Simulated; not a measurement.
# S2H4, PBE: a self-consistent calculation at fixed positions

Program: an electronic-structure code (development build), plane waves with its own PAW datasets. The cell is a known structure type with other elements put in, at an estimated volume. It was generated, and needn't be a real material.

## Input

Lengths are in Å, energies in eV and positions fractional. Keys for the starting density, mixing and convergence are left out.

```yaml
crystal:
  lattice:
    - [4.687488, 0.0, 0.0]
    - [-2.343744, 4.059486, 0.0]
    - [0.0, 0.0, 6.123364]
  atoms:
    - { symbol: S, position: [0.3333, 0.6667, 0.25] }
    - { symbol: S, position: [0.6666, 0.3333, 0.75] }
    - { symbol: H, position: [0.0, 0.0, 0.0] }
    - { symbol: H, position: [0.0, 0.0, 0.5] }
    - { symbol: H, position: [0.6667, 0.3333, 0.25] }
    - { symbol: H, position: [0.3334, 0.6667, 0.75] }
kpoints:
  mp_grid: { grid: [5, 5, 3], shift: [0.0, 0.0, 0.5] }
magnetization:
  spin_polarized: false
scf:
  occupations: { method: fermi_dirac }
  lower_state_search: "off"
hamiltonian:
  pseudopotentials: { kind: paw }
  xc: pbe
basis:
  ecutwfc: 420
```

## Result

- Free energy: -1854.5015 eV per cell, -309.0836 eV per atom (its zero depends on the PAW datasets)
- Energy extrapolated to zero smearing: -1854.4058 eV per cell
- Valence electrons: 16
- k-points at the start of the run: 18
- Spin: not polarised

Electrons near each atom are the smooth valence density's integral over a sphere (radii in Å: S 1.32, H 0.66). The spheres may overlap, only waves up to 11 Å⁻¹ are summed, and the values aren't ionic charges.

| Atom | Electrons |
|---|---|
| S 1 | 4.70 |
| S 2 | 4.70 |
| H 3 | 0.36 |
| H 4 | 0.36 |
| H 5 | 0.36 |
| H 6 | 0.36 |

Long-wave Fourier components of the smooth valence density, as the integral over the cell of the density times exp(-iG·r), in electrons:

| h k l | d, Å | Re | Im |
|---|---|---|---|
| 0 1 0 | 4.059 | -3.04 | 0.00 |
| 1 0 0 | 4.059 | -3.04 | 0.00 |
| 1 -1 0 | 4.059 | -3.04 | 0.00 |
| 0 1 1 | 3.384 | 4.17 | 0.00 |
| 0 1 -1 | 3.384 | -4.17 | 0.00 |
| 1 0 1 | 3.384 | -4.17 | 0.00 |
| 1 0 -1 | 3.384 | 4.17 | 0.00 |
| 1 -1 1 | 3.384 | 4.17 | 0.00 |
| 1 -1 -1 | 3.384 | -4.17 | 0.00 |
| 0 0 2 | 3.062 | -5.10 | 0.00 |
| 0 1 2 | 2.444 | 2.67 | 0.00 |
| 0 1 -2 | 2.444 | 2.67 | 0.00 |
| 1 0 2 | 2.444 | 2.67 | 0.00 |
| 1 0 -2 | 2.444 | 2.67 | 0.00 |

This state isn't known to be the ground state.
